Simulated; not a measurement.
# Ba2CaTeO6, PBE: a self-consistent calculation at fixed positions

Program: an electronic-structure code (development build), plane waves with its own PAW datasets. The cell is strained, with displaced atoms. It was generated, and needn't be a real material.

## Input

Lengths are in Å, energies in eV and positions fractional. Keys for the starting density, mixing and convergence are left out.

```yaml
crystal:
  lattice:
    - [-0.004539, 4.173706, 4.262774]
    - [4.195745, -0.00142, 4.259654]
    - [4.150455, 4.125297, 0.043869]
  atoms:
    - { symbol: Ba, position: [0.246428, 0.258003, 0.242096] }
    - { symbol: Ba, position: [0.702971, 0.746395, 0.766008] }
    - { symbol: Ca, position: [0.004473, 0.986166, 0.0065] }
    - { symbol: Te, position: [0.518156, 0.502305, 0.501614] }
    - { symbol: O, position: [0.692353, 0.287669, 0.305433] }
    - { symbol: O, position: [0.26187, 0.719497, 0.289206] }
    - { symbol: O, position: [0.274595, 0.73896, 0.740067] }
    - { symbol: O, position: [0.729568, 0.271695, 0.738855] }
    - { symbol: O, position: [0.267787, 0.263659, 0.761261] }
    - { symbol: O, position: [0.704572, 0.772105, 0.223615] }
kpoints:
  mp_grid: { grid: [4, 4, 4], shift: [0.0, 0.5, 0.5] }
magnetization:
  spin_polarized: false
scf:
  occupations: { method: fermi_dirac }
  lower_state_search: "off"
hamiltonian:
  pseudopotentials: { kind: paw }
  xc: pbe
basis:
  ecutwfc: 420
```

## Result

- Free energy: -24107.7790 eV per cell, -2410.7779 eV per atom (its zero depends on the PAW datasets)
- Energy extrapolated to zero smearing: -24107.7790 eV per cell
- Valence electrons: 82
- k-points at the start of the run: 32
- Spin: not polarised

Electrons near each atom are the smooth valence density's integral over a sphere (radii in Å: Ba 1.40, Ca 1.40, Te 1.40, O 0.95). The spheres may overlap, only waves up to 11 Å⁻¹ are summed, and the values aren't ionic charges.

| Atom | Electrons |
|---|---|
| Ba 1 | 7.38 |
| Ba 2 | 7.40 |
| Ca 3 | 8.83 |
| Te 4 | 15.65 |
| O 5 | 5.89 |
| O 6 | 5.73 |
| O 7 | 5.73 |
| O 8 | 5.78 |
| O 9 | 5.67 |
| O 10 | 5.73 |

Long-wave Fourier components of the smooth valence density, as its integral over the cell times exp(-iG·r), in electrons:

| h k l | d, Å | Re | Im |
|---|---|---|---|
| 1 0 0 | 4.857 | -12.4 | 0.28 |
| 0 1 0 | 4.852 | -8.33 | 0.92 |
| 1 1 1 | 4.849 | -8.63 | 1.98 |
| 0 0 1 | 4.783 | -6.33 | 0.37 |
| 1 1 0 | 4.239 | 18.4 | -1.59 |
| 0 1 1 | 4.175 | 19.0 | 1.38 |
| 1 0 1 | 4.150 | 17.9 | -1.79 |
| 1 2 1 | 2.989 | 13.0 | 2.49 |
| 2 1 1 | 2.982 | 12.9 | -1.50 |
| 1 -1 0 | 2.961 | 12.9 | -0.21 |
| 1 0 -1 | 2.960 | 13.1 | -0.98 |
| 0 1 -1 | 2.949 | 12.8 | 1.73 |
| 1 1 2 | 2.926 | 12.2 | 3.05 |
| 2 2 1 | 2.560 | -0.66 | 2.11 |

This state isn't known to be the ground state.
